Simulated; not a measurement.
# Ga4Ba, r2SCAN: a self-consistent calculation at fixed positions

Program: an electronic-structure code (development build), plane waves with its own PAW datasets. The cell is strained, with displaced atoms. It was generated, and needn't be a real material.

## Input

Lengths are in Å, energies in eV and positions fractional. Keys for the starting density, mixing and convergence are left out.

```yaml
crystal:
  lattice:
    - [0.084103, 4.580459, -0.093034]
    - [4.512888, 0.084103, 0.004273]
    - [2.29343, 2.442555, -5.598624]
  atoms:
    - { symbol: Ga, position: [0.768964, 0.241147, 0.511171] }
    - { symbol: Ga, position: [0.313677, 0.73234, 0.498508] }
    - { symbol: Ga, position: [0.323165, 0.379594, 0.217291] }
    - { symbol: Ga, position: [0.607397, 0.616248, 0.740841] }
    - { symbol: Ba, position: [0.944549, 0.031092, 0.024892] }
kpoints:
  mp_grid: { grid: [4, 4, 3], shift: [0.0, 0.0, 0.5] }
magnetization:
  spin_polarized: false
scf:
  occupations: { method: fermi_dirac, width: 0.064 }
  lower_state_search: "off"
hamiltonian:
  pseudopotentials: { kind: paw }
  xc: r2scan
basis:
  ecutwfc: 500
```

## Result

- Free energy: -21127.3395 eV per cell, -4225.4679 eV per atom (its zero depends on the PAW datasets)
- Energy extrapolated to zero smearing: -21127.3325 eV per cell
- Valence electrons: 62
- k-points at the start of the run: 26
- Spin: not polarised

Electrons near each atom are the smooth valence density's integral over a sphere (radii in Å: Ga 1.40, Ba 1.40). The spheres may overlap, only waves up to 11 Å⁻¹ are summed, and the values aren't ionic charges.

| Atom | Electrons |
|---|---|
| Ga 1 | 12.02 |
| Ga 2 | 11.97 |
| Ga 3 | 12.03 |
| Ga 4 | 12.14 |
| Ba 5 | 7.42 |

Long-wave Fourier components of the smooth valence density, as the integral over the cell of the density times exp(-iG·r), in electrons:

| h k l | d, Å | Re | Im |
|---|---|---|---|
| 0 0 1 | 5.551 | -14.4 | -0.19 |
| 1 0 1 | 4.291 | -9.01 | -5.56 |
| 0 1 0 | 4.183 | -10.9 | -1.32 |
| 0 1 1 | 4.175 | -8.78 | -4.06 |
| 1 0 0 | 4.171 | -10.7 | -0.24 |
| 1 1 1 | 3.273 | 2.93 | 10.6 |
| 1 -1 0 | 3.154 | 3.80 | 11.9 |
| 1 0 2 | 2.936 | 10.3 | 4.67 |
| 0 1 -1 | 2.865 | 13.8 | -1.44 |
| 0 1 2 | 2.857 | 11.5 | 1.49 |
| 1 1 2 | 2.853 | 23.5 | -2.82 |
| 1 0 -1 | 2.822 | 18.5 | 1.85 |
| 1 1 0 | 2.787 | 18.8 | -2.88 |
| 1 -1 1 | 2.778 | 22.4 | -3.93 |

This state isn't known to be the ground state.
